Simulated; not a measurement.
# Mg4Ti4O12, PBE +U: a self-consistent calculation at fixed positions

Program: an electronic-structure code (development build), plane waves with its own PAW datasets. The cell matches entry 9010587 of the Crystallography Open Database, at 1.037 times its volume per atom.

## Input

Lengths are in Å, energies in eV and positions fractional. Keys for the starting density, mixing and convergence are left out.

```yaml
crystal:
  lattice:
    - [0.0, 2.95546482, 9.38318678]
    - [5.1190277, 0.0, 0.0]
    - [0.0, -2.95547495, 4.69159339]
  atoms:
    - { symbol: Mg, position: [0.35986, 0.0, 0.35986] }
    - { symbol: Mg, position: [0.85986, 0.5, 0.35986] }
    - { symbol: Mg, position: [0.14014, 0.5, 0.64014] }
    - { symbol: Mg, position: [0.64014, 0.0, 0.64014] }
    - { symbol: Ti, position: [0.1459, 0.0, 0.1459] }
    - { symbol: Ti, position: [0.6459, 0.5, 0.1459] }
    - { symbol: Ti, position: [0.3541, 0.5, 0.8541] }
    - { symbol: Ti, position: [0.8541, 0.0, 0.8541] }
    - { symbol: O, position: [0.256455, 0.308445, 0.22434] }
    - { symbol: O, position: [0.756455, 0.808445, 0.22434] }
    - { symbol: O, position: [0.39462, 0.82972, 0.94801] }
    - { symbol: O, position: [0.89462, 0.32972, 0.94801] }
    - { symbol: O, position: [0.086175, 0.861835, 0.5649] }
    - { symbol: O, position: [0.586175, 0.361835, 0.5649] }
    - { symbol: O, position: [0.243545, 0.191555, 0.77566] }
    - { symbol: O, position: [0.743545, 0.691555, 0.77566] }
    - { symbol: O, position: [0.10538, 0.67028, 0.05199] }
    - { symbol: O, position: [0.60538, 0.17028, 0.05199] }
    - { symbol: O, position: [0.413825, 0.638165, 0.4351] }
    - { symbol: O, position: [0.913825, 0.138165, 0.4351] }
kpoints:
  mp_grid: { grid: [3, 4, 4], shift: [0.0, 0.5, 0.5] }
magnetization:
  spin_polarized: false
scf:
  occupations: { method: methfessel_paxton, width: 0.0122 }
hamiltonian:
  pseudopotentials: { kind: paw }
  xc: pbe
  hubbard:
    projectors: all-electron-ortho-atomic
    sites: [{ species: Ti, l: d, u: 6.79, j: 0.49 }]
basis:
  ecutwfc: 420
```

## Result

- Free energy: -24511.4784 eV per cell, -1225.5739 eV per atom (its zero depends on the PAW datasets)
- Energy extrapolated to zero smearing: -24511.4784 eV per cell
- Valence electrons: 160
- k-points at the start of the run: 24
- Spin: not polarised

Electrons near each atom are the smooth valence density's integral over a sphere (radii in Å: Mg 1.40, Ti 1.40, O 0.95). The spheres may overlap, only waves up to 11 Å⁻¹ are summed, and the values aren't ionic charges.

| Atom | Electrons |
|---|---|
| Mg 1 | 9.47 |
| Mg 2 | 9.47 |
| Mg 3 | 9.47 |
| Mg 4 | 9.47 |
| Ti 5 | 11.79 |
| Ti 6 | 11.79 |
| Ti 7 | 11.79 |
| Ti 8 | 11.79 |
| O 9 | 5.79 |
| O 10 | 5.79 |
| O 11 | 5.79 |
| O 12 | 5.79 |
| O 13 | 5.79 |
| O 14 | 5.79 |
| O 15 | 5.79 |
| O 16 | 5.79 |
| O 17 | 5.79 |
| O 18 | 5.79 |
| O 19 | 5.79 |
| O 20 | 5.79 |

Eigenvalues of the Hubbard occupation matrices (for one spin):

- Ti 5 3d: 0.14 0.14 0.14 0.30 0.30
- Ti 6 3d: 0.14 0.14 0.14 0.30 0.30
- Ti 7 3d: 0.14 0.14 0.14 0.30 0.30
- Ti 8 3d: 0.14 0.14 0.14 0.30 0.30

Long-wave Fourier components of the smooth valence density, as its integral over the cell times exp(-iG·r), in electrons:

| h k l | d, Å | Re | Im |
|---|---|---|---|
| 2 0 1 | 4.692 | -10.1 | 0.00 |
| 0 0 1 | 4.228 | 4.81 | 0.00 |
| 1 1 0 | 4.228 | 4.81 | 0.00 |
| 1 -1 0 | 4.228 | 4.81 | 0.00 |
| 1 1 1 | 3.751 | -20.1 | 0.00 |
| 1 -1 1 | 3.751 | -20.1 | 0.00 |
| 2 0 0 | 3.751 | -20.1 | 0.00 |
| 2 0 2 | 2.756 | -43.9 | 0.00 |
| 3 1 1 | 2.756 | -43.9 | 0.00 |
| 3 -1 1 | 2.756 | -43.9 | 0.00 |
| 0 2 0 | 2.559 | 27.7 | 0.00 |
| 1 1 -1 | 2.559 | 27.7 | 0.00 |
| 1 -1 -1 | 2.559 | 27.7 | 0.00 |
| 3 1 2 | 2.376 | 2.62 | 0.00 |

This state isn't known to be the ground state.
